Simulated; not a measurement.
# BrBi2O4Yb, a composed functional: a self-consistent calculation at fixed positions

Program: an electronic-structure code (development build), plane waves with its own PAW datasets. The cell is a slab in vacuum. It was generated, and needn't be a real material.

## Input

Lengths are in Å, energies in eV and positions fractional. Keys for the starting density, mixing and convergence are left out.

```yaml
crystal:
  lattice:
    - [9.694976, 0.0, 0.0]
    - [-0.020678, -3.762039, 0.0]
    - [0.0, 0.0, 20.22375486]
  atoms:
    - { symbol: Br, position: [0.459738, 0.00328, 0.4684095] }
    - { symbol: Bi, position: [0.724415, 0.517236, 0.42029782] }
    - { symbol: Bi, position: [0.194784, 0.471794, 0.51711081] }
    - { symbol: O, position: [0.831046, 0.996396, 0.44408447] }
    - { symbol: O, position: [0.757889, 0.502087, 0.52752802] }
    - { symbol: O, position: [0.081674, 0.993166, 0.49747683] }
    - { symbol: O, position: [0.017503, 0.4778, 0.57970218] }
    - { symbol: Yb, position: [0.890349, 0.984131, 0.55527808] }
kpoints:
  mp_grid: { grid: [2, 5, 1], shift: [0.0, 0.0, 0.0] }
magnetization:
  spin_polarized: false
scf:
  occupations: { method: gaussian, width: 0.1082 }
  lower_state_search: standard
hamiltonian:
  pseudopotentials: { kind: paw }
  xc: { exchange: r2scan, correlation: pbe }
efield:
  axis: 3
  dipole_correction: true
basis:
  ecutwfc: 500
```

## Result

- Free energy: -43690.0595 eV per cell, -5461.2574 eV per atom (its zero depends on the PAW datasets)
- Energy extrapolated to zero smearing: -43690.0261 eV per cell
- Valence electrons: 85
- k-points at the start of the run: 6
- Spin: not polarised

Electrons near each atom are the smooth valence density's integral over a sphere (radii in Å: Br 1.40, Bi 1.40, O 0.95, Yb 1.40). The spheres may overlap, only waves up to 11 Å⁻¹ are summed, and the values aren't ionic charges.

| Atom | Electrons |
|---|---|
| Br 1 | 6.09 |
| Bi 2 | 12.67 |
| Bi 3 | 12.69 |
| O 4 | 5.69 |
| O 5 | 5.64 |
| O 6 | 5.70 |
| O 7 | 5.70 |
| Yb 8 | 22.02 |

Long-wave Fourier components of the smooth valence density, as its integral over the cell times exp(-iG·r), in electrons:

| h k l | d, Å | Re | Im |
|---|---|---|---|
| 0 0 1 | 20.224 | -79.4 | 2.97 |
| 0 0 2 | 10.112 | 64.1 | -6.32 |
| 1 0 0 | 9.695 | 27.9 | 21.0 |
| 1 0 1 | 8.742 | -22.6 | -7.67 |
| 1 0 -1 | 8.742 | -29.8 | -28.7 |
| 1 0 2 | 6.998 | 15.7 | -8.13 |
| 1 0 -2 | 6.998 | 26.8 | 29.3 |
| 0 0 3 | 6.741 | -43.1 | 10.0 |
| 1 0 3 | 5.535 | -9.28 | 22.7 |
| 1 0 -3 | 5.535 | -19.2 | -23.6 |
| 0 0 4 | 5.056 | 21.4 | -13.5 |
| 2 0 0 | 4.847 | -10.7 | 10.7 |
| 2 0 1 | 4.714 | 5.07 | -2.63 |
| 2 0 -1 | 4.714 | 14.9 | -17.1 |

This state isn't known to be the ground state.
